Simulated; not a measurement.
# Si2Cr6, PBE with spin-orbit coupling: a self-consistent calculation at fixed positions

Program: an electronic-structure code (development build), plane waves with its own PAW datasets. The cell matches entry 1010032 of the Crystallography Open Database, at 1.000 times its volume per atom.

## Input

Lengths are in Å, energies in eV and positions fractional. Keys for the starting density, mixing and convergence are left out.

```yaml
crystal:
  lattice:
    - [4.555152, 0.0, 0.0]
    - [0.0, 4.555152, 0.0]
    - [0.0, 0.0, 4.555152]
  atoms:
    - { symbol: Si, position: [0.0, 0.0, 0.0] }
    - { symbol: Si, position: [0.5, 0.5, 0.5] }
    - { symbol: Cr, position: [0.0, 0.5, 0.25] }
    - { symbol: Cr, position: [0.0, 0.5, 0.75] }
    - { symbol: Cr, position: [0.25, 0.0, 0.5] }
    - { symbol: Cr, position: [0.75, 0.0, 0.5] }
    - { symbol: Cr, position: [0.5, 0.75, 0.0] }
    - { symbol: Cr, position: [0.5, 0.25, 0.0] }
kpoints:
  mp_grid: { grid: [4, 4, 4], shift: [0.5, 0.5, 0.5] }
magnetization:
  noncollinear: true
  spin_orbit: true
scf:
  occupations: { method: fermi_dirac }
hamiltonian:
  pseudopotentials: { kind: paw_fr }
  xc: pbe
basis:
  ecutwfc: 420
```

## Result

- Free energy: -21541.5985 eV per cell, -2692.6998 eV per atom (its zero depends on the PAW datasets)
- Energy extrapolated to zero smearing: -21541.5122 eV per cell
- Valence electrons: 92
- k-points at the start of the run: 4
- Spin: spinor wavefunctions, with every site's spin moment under 0.01 μB

Electrons near each atom are the smooth valence density's integral over a sphere (radii in Å: Si 1.40, Cr 1.40). The spheres may overlap, only waves up to 11 Å⁻¹ are summed, and the values aren't ionic charges.

| Atom | Electrons |
|---|---|
| Si 1 | 3.98 |
| Si 2 | 3.98 |
| Cr 3 | 13.97 |
| Cr 4 | 13.97 |
| Cr 5 | 13.97 |
| Cr 6 | 13.97 |
| Cr 7 | 13.97 |
| Cr 8 | 13.97 |

Long-wave Fourier components of the smooth valence density, as its integral over the cell times exp(-iG·r), in electrons:

| h k l | d, Å | Re | Im |
|---|---|---|---|
| 0 1 1 | 3.221 | -17.1 | 0.00 |
| 0 1 -1 | 3.221 | -17.1 | 0.00 |
| 1 0 1 | 3.221 | -17.1 | 0.00 |
| 1 0 -1 | 3.221 | -17.1 | 0.00 |
| 1 1 0 | 3.221 | -17.1 | 0.00 |
| 1 -1 0 | 3.221 | -17.1 | 0.00 |
| 0 0 2 | 2.278 | 15.7 | 0.00 |
| 0 2 0 | 2.278 | 15.7 | 0.00 |
| 2 0 0 | 2.278 | 15.7 | 0.00 |
| 0 1 2 | 2.037 | 26.7 | 0.00 |
| 0 1 -2 | 2.037 | 26.7 | 0.00 |
| 0 2 1 | 2.037 | -26.7 | 0.00 |
| 0 2 -1 | 2.037 | -26.7 | 0.00 |
| 1 0 2 | 2.037 | -26.7 | 0.00 |

This state isn't known to be the ground state.
